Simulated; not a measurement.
# Co2V4O8, PBE +U: a self-consistent calculation at fixed positions

Program: an electronic-structure code (development build), plane waves with its own PAW datasets. The cell is a known structure type with other elements put in, at an estimated volume. It was generated, and needn't be a real material.

## Input

Lengths are in Å, energies in eV and positions fractional. Keys for the starting density, mixing and convergence are left out.

```yaml
crystal:
  lattice:
    - [0.0, 4.10937817, 4.10937817]
    - [4.10937817, 0.0, 4.10937817]
    - [4.10937817, 4.10937817, 0.0]
  atoms:
    - { symbol: Co, position: [0.0, 0.0, 0.0], spin: 3.0 }
    - { symbol: Co, position: [0.25, 0.25, 0.25], spin: 3.0 }
    - { symbol: V, position: [0.625, 0.625, 0.625], spin: -2.0 }
    - { symbol: V, position: [0.125, 0.625, 0.625], spin: -2.0 }
    - { symbol: V, position: [0.625, 0.625, 0.125], spin: -2.0 }
    - { symbol: V, position: [0.625, 0.125, 0.625], spin: -2.0 }
    - { symbol: O, position: [0.394, 0.394, 0.394] }
    - { symbol: O, position: [0.432, 0.856, 0.856] }
    - { symbol: O, position: [0.394, 0.394, 0.818] }
    - { symbol: O, position: [0.856, 0.432, 0.856] }
    - { symbol: O, position: [0.818, 0.394, 0.394] }
    - { symbol: O, position: [0.856, 0.856, 0.856] }
    - { symbol: O, position: [0.394, 0.818, 0.394] }
    - { symbol: O, position: [0.856, 0.856, 0.432] }
kpoints:
  mp_grid: { grid: [4, 4, 4], shift: [0.0, 0.0, 0.0] }
magnetization:
  spin_polarized: true
scf:
  occupations: { method: fermi_dirac, width: 0.0244 }
hamiltonian:
  pseudopotentials: { kind: paw }
  xc: pbe
  hubbard:
    projectors: all-electron-ortho-atomic
    sites:
      - { species: Co, l: d, u_eff: 1.51 }
      - { species: V, l: d, u_eff: 1.3 }
basis:
  ecutwfc: 420
```

## Result

- Free energy: -26439.9147 eV per cell, -1888.5653 eV per atom (its zero depends on the PAW datasets)
- Energy extrapolated to zero smearing: -26439.9146 eV per cell
- Valence electrons: 134
- k-points at the start of the run: 36 (the crystal's symmetry wasn't imposed)
- Spin: collinear
- Total spin moment of the cell: about -2.0 μB

Electrons near each atom are the smooth valence density's integral over a sphere (radii in Å: Co 1.39, V 1.40, O 0.95). The spheres may overlap, only waves up to 11 Å⁻¹ are summed, and the values aren't ionic charges. The spin moments are the program's own, from other spheres that don't overlap.

| Atom | Electrons | Spin moment, μB |
|---|---|---|
| Co 1 | 16.43 | 2.21 |
| Co 2 | 16.43 | 2.21 |
| V 3 | 13.77 | -1.34 |
| V 4 | 13.77 | -1.34 |
| V 5 | 13.77 | -1.34 |
| V 6 | 13.77 | -1.34 |
| O 7 | 5.86 | 0.04 |
| O 8 | 5.86 | 0.04 |
| O 9 | 5.86 | 0.04 |
| O 10 | 5.86 | 0.04 |
| O 11 | 5.86 | 0.04 |
| O 12 | 5.86 | 0.04 |
| O 13 | 5.86 | 0.04 |
| O 14 | 5.86 | 0.04 |

Long-wave Fourier components of the smooth valence density, as its integral over the cell times exp(-iG·r), in electrons:

| h k l | d, Å | Re | Im |
|---|---|---|---|
| 0 0 1 | 4.745 | -5.55 | 5.55 |
| 0 1 0 | 4.745 | -5.55 | 5.55 |
| 1 0 0 | 4.745 | -5.55 | 5.55 |
| 1 1 1 | 4.745 | -5.55 | -5.55 |
| 0 1 -1 | 2.906 | 26.6 | 0.00 |
| 1 0 -1 | 2.906 | 26.6 | 0.00 |
| 1 1 2 | 2.906 | 26.6 | 0.00 |
| 1 2 1 | 2.906 | 26.6 | 0.00 |
| 1 -1 0 | 2.906 | 26.6 | 0.00 |
| 2 1 1 | 2.906 | 26.6 | 0.00 |
| 1 1 -1 | 2.478 | 20.0 | -20.0 |
| 1 2 0 | 2.478 | 20.0 | 20.0 |
| 1 2 2 | 2.478 | 20.0 | -20.0 |
| 2 1 0 | 2.478 | 20.0 | 20.0 |

This state isn't known to be the ground state.
